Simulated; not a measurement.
# Ba2BiYO6, PBE: a self-consistent calculation at fixed positions

Program: an electronic-structure code (development build), plane waves with its own PAW datasets. The cell is strained, with displaced atoms. It was generated, and needn't be a real material. It carries a charge of -1 e.

## Input

Lengths are in Å, energies in eV and positions fractional. Keys for the starting density, mixing and convergence are left out.

```yaml
crystal:
  lattice:
    - [0.009115, 4.401267, 4.182517]
    - [4.206992, 0.001604, 4.190028]
    - [4.239308, 4.441094, -0.030713]
  atoms:
    - { symbol: Ba, position: [0.237594, 0.257676, 0.265431], spin: 0.1 }
    - { symbol: Ba, position: [0.750615, 0.757695, 0.727684], spin: 0.1 }
    - { symbol: Bi, position: [0.979156, 0.000617, 0.986691], spin: 0.1 }
    - { symbol: "Y", position: [0.469422, 0.526536, 0.491332], spin: 0.1 }
    - { symbol: O, position: [0.742739, 0.247231, 0.259028], spin: 0.1 }
    - { symbol: O, position: [0.251132, 0.739287, 0.26691], spin: 0.1 }
    - { symbol: O, position: [0.254352, 0.740612, 0.740469], spin: 0.1 }
    - { symbol: O, position: [0.757531, 0.229854, 0.774739], spin: 0.1 }
    - { symbol: O, position: [0.22487, 0.233354, 0.782462], spin: 0.1 }
    - { symbol: O, position: [0.751941, 0.764544, 0.230077], spin: 0.1 }
kpoints:
  mp_grid: { grid: [4, 4, 4], shift: [0.0, 0.5, 0.0] }
magnetization:
  spin_polarized: true
scf:
  occupations: { method: fermi_dirac, width: 0.092 }
hamiltonian:
  pseudopotentials: { kind: paw }
  xc: pbe
basis:
  ecutwfc: 420
total_charge: -1.0
```

## Result

- Free energy: -31544.2083 eV per cell, -3154.4208 eV per atom (its zero depends on the PAW datasets)
- Energy extrapolated to zero smearing: -31544.1740 eV per cell
- Valence electrons: 83
- k-points at the start of the run: 32
- Spin: collinear, with every site's spin moment under 0.01 μB

Electrons near each atom are the smooth valence density's integral over a sphere (radii in Å: Ba 1.40, Bi 1.40, Y 1.40, O 0.95). The spheres may overlap, only waves up to 11 Å⁻¹ are summed, and the values aren't ionic charges.

| Atom | Electrons |
|---|---|
| Ba 1 | 7.39 |
| Ba 2 | 7.39 |
| Bi 3 | 13.64 |
| Y 4 | 9.75 |
| O 5 | 5.69 |
| O 6 | 5.73 |
| O 7 | 5.79 |
| O 8 | 5.77 |
| O 9 | 5.73 |
| O 10 | 5.79 |

Long-wave Fourier components of the smooth valence density, as the integral over the cell of the density times exp(-iG·r), in electrons:

| h k l | d, Å | Re | Im |
|---|---|---|---|
| 0 0 1 | 4.978 | 3.21 | 0.30 |
| 1 1 1 | 4.930 | 3.95 | 1.58 |
| 0 1 0 | 4.928 | 4.60 | 1.29 |
| 1 0 0 | 4.918 | 4.62 | -0.01 |
| 1 0 1 | 4.420 | 17.2 | 5.56 |
| 0 1 1 | 4.218 | 17.3 | -0.83 |
| 1 1 0 | 4.202 | 17.4 | 2.04 |
| 1 1 2 | 3.066 | 10.9 | 4.58 |
| 0 1 -1 | 3.059 | 11.6 | -4.52 |
| 1 -1 0 | 3.037 | 10.7 | 5.55 |
| 2 1 1 | 3.032 | 10.6 | 4.72 |
| 1 0 -1 | 2.985 | 11.0 | 1.09 |
| 1 2 1 | 2.969 | 10.6 | 0.01 |
| 1 0 2 | 2.656 | 3.97 | 0.81 |

This state isn't known to be the ground state.
